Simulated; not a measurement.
# Co2C2O6, r2SCAN: a self-consistent calculation at fixed positions

Program: an electronic-structure code (development build), plane waves with its own PAW datasets. The cell is strained, with displaced atoms. It was generated, and needn't be a real material.

## Input

Lengths are in Å, energies in eV and positions fractional. Keys for the starting density, mixing and convergence are left out.

```yaml
crystal:
  lattice:
    - [4.772255, 0.054303, -0.018423]
    - [-2.3391, 3.985339, 0.007454]
    - [-0.051063, -2.677161, 5.012462]
  atoms:
    - { symbol: Co, position: [0.999545, 0.016841, 0.994536] }
    - { symbol: Co, position: [0.509904, 0.017632, 0.492826] }
    - { symbol: C, position: [0.241235, 0.485642, 0.73411] }
    - { symbol: C, position: [0.750034, 0.498107, 0.25619] }
    - { symbol: O, position: [0.535235, 0.513604, 0.747766] }
    - { symbol: O, position: [0.250856, 0.769602, 0.727917] }
    - { symbol: O, position: [0.973118, 0.227646, 0.74421] }
    - { symbol: O, position: [0.462245, 0.485426, 0.239842] }
    - { symbol: O, position: [0.765818, 0.236541, 0.250656] }
    - { symbol: O, position: [0.028625, 0.802522, 0.244024] }
kpoints:
  mp_grid: { grid: [5, 5, 4], shift: [0.0, 0.5, 0.5] }
magnetization:
  spin_polarized: false
scf:
  occupations: { method: cold, width: 0.1014 }
  lower_state_search: "off"
hamiltonian:
  pseudopotentials: { kind: paw }
  xc: r2scan
basis:
  ecutwfc: 500
```

## Result

- Free energy: -14172.1548 eV per cell, -1417.2155 eV per atom (its zero depends on the PAW datasets)
- Energy extrapolated to zero smearing: -14172.1517 eV per cell
- Valence electrons: 78
- k-points at the start of the run: 50
- Spin: not polarised

Electrons near each atom are the smooth valence density's integral over a sphere (radii in Å: Co 1.39, C 1.06, O 0.95). The spheres may overlap, only waves up to 11 Å⁻¹ are summed, and the values aren't ionic charges.

| Atom | Electrons |
|---|---|
| Co 1 | 16.50 |
| Co 2 | 16.37 |
| C 3 | 5.74 |
| C 4 | 5.52 |
| O 5 | 5.90 |
| O 6 | 5.93 |
| O 7 | 6.00 |
| O 8 | 5.88 |
| O 9 | 6.04 |
| O 10 | 5.81 |

Long-wave Fourier components of the smooth valence density, as the integral over the cell of the density times exp(-iG·r), in electrons:

| h k l | d, Å | Re | Im |
|---|---|---|---|
| 0 0 1 | 5.011 | -0.90 | -0.20 |
| 1 0 0 | 3.987 | 0.74 | 0.72 |
| 1 -1 0 | 3.926 | 0.64 | 1.24 |
| 0 1 -1 | 3.877 | 0.98 | 0.63 |
| 1 0 -1 | 3.639 | 16.2 | -0.80 |
| 1 -1 1 | 3.563 | 16.2 | 2.03 |
| 0 1 0 | 3.538 | 15.6 | -3.35 |
| 1 0 1 | 2.774 | 32.3 | 0.43 |
| 1 -1 -1 | 2.767 | 34.2 | 1.28 |
| 0 1 -2 | 2.744 | 31.3 | -4.48 |
| 0 0 2 | 2.506 | -3.61 | -0.60 |
| 1 0 -2 | 2.442 | 1.13 | 0.88 |
| 1 -1 2 | 2.409 | -0.29 | 0.46 |
| 0 1 1 | 2.405 | -0.77 | -0.86 |

This state isn't known to be the ground state. Spin polarisation was switched off, and a magnetic state may lie much lower.
